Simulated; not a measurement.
# RhMn, a composed functional: a self-consistent calculation at fixed positions

Program: an electronic-structure code (development build), plane waves with its own PAW datasets. The cell is a known structure type with other elements put in, then strained and with its atoms displaced. It was generated, and needn't be a real material.

## Input

Lengths are in Å, energies in eV and positions fractional. Keys for the starting density, mixing and convergence are left out.

```yaml
crystal:
  lattice:
    - [3.108254, -0.004995, -0.02874]
    - [-0.004995, 3.074102, -0.009013]
    - [-0.02874, -0.009013, 3.128434]
  atoms:
    - { symbol: Rh, position: [0.583129, 0.4746, 0.504621], spin: 1.0 }
    - { symbol: Mn, position: [0.960569, 0.973799, 0.056173], spin: 4.5 }
kpoints:
  mp_grid: { grid: [4, 4, 4], shift: [0, 0, 0] }
magnetization:
  spin_polarized: true
scf:
  occupations: { method: fermi_dirac }
hamiltonian:
  pseudopotentials: { kind: paw }
  xc:
    exchange: pbe
    correlation: pbe
    exx: { coeff: 0.334, omega: 0.235 }
basis:
  ecutwfc: 420
```

## Result

The hybrid ran on the mesh above. Its free energy and density were then corrected to a 6×6×6 mesh, by adding the change that a PBE run showed between the two meshes.

- Free energy: -10304.2529 eV per cell, -5152.1265 eV per atom (its zero depends on the PAW datasets)
- Valence electrons: 32
- k-points at the start of the run: 36
- Spin: collinear
- Total spin moment of the cell: about 5.1 μB

Electrons near each atom are the smooth valence density's integral over a sphere (radii in Å: Rh 1.40, Mn 1.40). The spheres may overlap, only waves up to 11 Å⁻¹ are summed, and the values aren't ionic charges. The spin moments are the program's own, from other spheres that don't overlap.

| Atom | Electrons | Spin moment, μB |
|---|---|---|
| Rh 1 | 16.46 | 0.71 |
| Mn 2 | 14.41 | 4.15 |

Long-wave Fourier components of the smooth valence density, as its integral over the cell times exp(-iG·r), in electrons:

| h k l | d, Å | Re | Im |
|---|---|---|---|
| 0 0 1 | 3.128 | -1.22 | -3.36 |
| 1 0 0 | 3.108 | 0.65 | 8.18 |
| 0 1 0 | 3.074 | -0.52 | -0.03 |
| 1 0 -1 | 2.225 | 13.7 | 1.00 |
| 0 1 -1 | 2.199 | 14.7 | 5.51 |
| 1 -1 0 | 2.189 | 14.1 | -4.12 |
| 0 1 1 | 2.186 | 15.6 | -0.54 |
| 1 0 1 | 2.185 | 14.6 | -4.84 |
| 1 1 0 | 2.182 | 14.6 | 0.58 |
| 1 1 -1 | 1.804 | -0.42 | 6.51 |
| 1 -1 -1 | 1.801 | 1.67 | 6.23 |
| 1 -1 1 | 1.786 | 2.27 | 1.81 |
| 1 1 1 | 1.775 | 1.59 | 2.47 |
| 0 0 2 | 1.564 | 8.42 | -3.88 |

This state isn't known to be the ground state.
